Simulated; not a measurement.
# MnAu2, r2SCAN: a self-consistent calculation at fixed positions

Program: an electronic-structure code (development build), plane waves with its own PAW datasets. The cell is a known structure type with other elements put in, at an estimated volume. It was generated, and needn't be a real material.

## Input

Lengths are in Å, energies in eV and positions fractional. Keys for the starting density, mixing and convergence are left out.

```yaml
crystal:
  lattice:
    - [0.0, 0.0, 4.00970948]
    - [2.81447809, 0.0, 0.0]
    - [1.40723855, 4.21864457, -2.00485424]
  atoms:
    - { symbol: Mn, position: [0.0, 0.0, 0.0] }
    - { symbol: Au, position: [0.353, 0.647, 0.706] }
    - { symbol: Au, position: [0.647, 0.353, 0.294] }
kpoints:
  mp_grid: { grid: [5, 7, 4], shift: [0.5, 0.5, 0.0] }
magnetization:
  spin_polarized: false
scf:
  occupations: { method: gaussian, width: 0.2578 }
  lower_state_search: "off"
hamiltonian:
  pseudopotentials: { kind: paw }
  xc: r2scan
basis:
  ecutwfc: 500
```

## Result

- Free energy: -30228.6087 eV per cell, -10076.2029 eV per atom (its zero depends on the PAW datasets)
- Energy extrapolated to zero smearing: -30228.4970 eV per cell
- Valence electrons: 53
- k-points at the start of the run: 71
- Spin: not polarised

Electrons near each atom are the smooth valence density's integral over a sphere (radii in Å: Mn 1.40, Au 1.40). The spheres may overlap, only waves up to 11 Å⁻¹ are summed, and the values aren't ionic charges.

| Atom | Electrons |
|---|---|
| Mn 1 | 14.35 |
| Au 2 | 18.04 |
| Au 3 | 18.04 |

Long-wave Fourier components of the smooth valence density, as its integral over the cell times exp(-iG·r), in electrons:

| h k l | d, Å | Re | Im |
|---|---|---|---|
| 0 0 1 | 4.219 | 4.24 | 0.00 |
| 1 0 -1 | 3.622 | -4.78 | 0.00 |
| 1 0 0 | 3.622 | -4.78 | 0.00 |
| 0 1 0 | 2.670 | -3.04 | 0.00 |
| 0 1 1 | 2.670 | -3.04 | 0.00 |
| 1 -1 -1 | 2.304 | 26.0 | 0.00 |
| 1 1 0 | 2.304 | 26.0 | 0.00 |
| 1 0 -2 | 2.303 | 24.8 | 0.00 |
| 1 0 1 | 2.303 | 24.8 | 0.00 |
| 0 0 2 | 2.109 | -5.24 | 0.00 |
| 1 1 -1 | 2.022 | 3.67 | 0.00 |
| 1 -1 -2 | 2.022 | 3.67 | 0.00 |
| 1 1 1 | 2.022 | 3.66 | 0.00 |
| 1 -1 0 | 2.022 | 3.66 | 0.00 |

This state isn't known to be the ground state.
